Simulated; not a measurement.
# Ba2S2Cl2, PBE: a self-consistent calculation at fixed positions

Program: an electronic-structure code (development build), plane waves with its own PAW datasets. The cell is a known structure type with other elements put in, then strained and with its atoms displaced. It was generated, and needn't be a real material.

## Input

Lengths are in Å, energies in eV and positions fractional. Keys for the starting density, mixing and convergence are left out.

```yaml
crystal:
  lattice:
    - [3.352368, 3.380989, -0.013789]
    - [3.37158, -3.399853, 0.037156]
    - [1.917586, 0.0534, -7.771945]
  atoms:
    - { symbol: Ba, position: [0.34437, 0.286694, 0.772108] }
    - { symbol: Ba, position: [0.683335, 0.705055, 0.196008] }
    - { symbol: S, position: [0.924757, 0.891521, 0.626165] }
    - { symbol: S, position: [0.190974, 0.182498, 0.389766] }
    - { symbol: Cl, position: [0.274495, 0.726933, 0.015869] }
    - { symbol: Cl, position: [0.750762, 0.256072, 0.994106] }
kpoints:
  mp_grid: { grid: [4, 4, 3], shift: [0.5, 0.0, 0.0] }
magnetization:
  spin_polarized: false
scf:
  occupations: { method: fermi_dirac }
  lower_state_search: "off"
hamiltonian:
  pseudopotentials: { kind: paw }
  xc: pbe
basis:
  ecutwfc: 420
```

## Result

- Free energy: -15872.3923 eV per cell, -2645.3987 eV per atom (its zero depends on the PAW datasets)
- Energy extrapolated to zero smearing: -15872.3922 eV per cell
- Valence electrons: 46
- k-points at the start of the run: 24
- Spin: not polarised

Electrons near each atom are the smooth valence density's integral over a sphere (radii in Å: Ba 1.40, S 1.32, Cl 1.28). The spheres may overlap, only waves up to 11 Å⁻¹ are summed, and the values aren't ionic charges.

| Atom | Electrons |
|---|---|
| Ba 1 | 7.36 |
| Ba 2 | 7.43 |
| S 3 | 5.16 |
| S 4 | 5.16 |
| Cl 5 | 6.36 |
| Cl 6 | 6.34 |

Long-wave Fourier components of the smooth valence density, as its integral over the cell times exp(-iG·r), in electrons:

| h k l | d, Å | Re | Im |
|---|---|---|---|
| 0 0 1 | 7.778 | 8.59 | 0.37 |
| 0 1 0 | 4.726 | 1.21 | -1.41 |
| 1 0 0 | 4.684 | -1.12 | -1.54 |
| 1 0 1 | 4.375 | -0.65 | 3.63 |
| 0 1 1 | 4.361 | 1.88 | 3.55 |
| 0 0 2 | 3.889 | 1.19 | -2.45 |
| 0 1 -1 | 3.779 | -10.5 | 0.46 |
| 1 0 -1 | 3.727 | -9.05 | 1.68 |
| 1 -1 0 | 3.390 | 5.99 | -0.64 |
| 1 1 1 | 3.303 | -1.30 | 1.22 |
| 1 0 2 | 3.297 | 9.22 | -1.15 |
| 0 1 2 | 3.272 | 10.3 | -0.46 |
| 1 1 0 | 3.267 | 1.21 | 0.83 |
| 1 -1 1 | 3.125 | -7.38 | 1.83 |

This state isn't known to be the ground state.
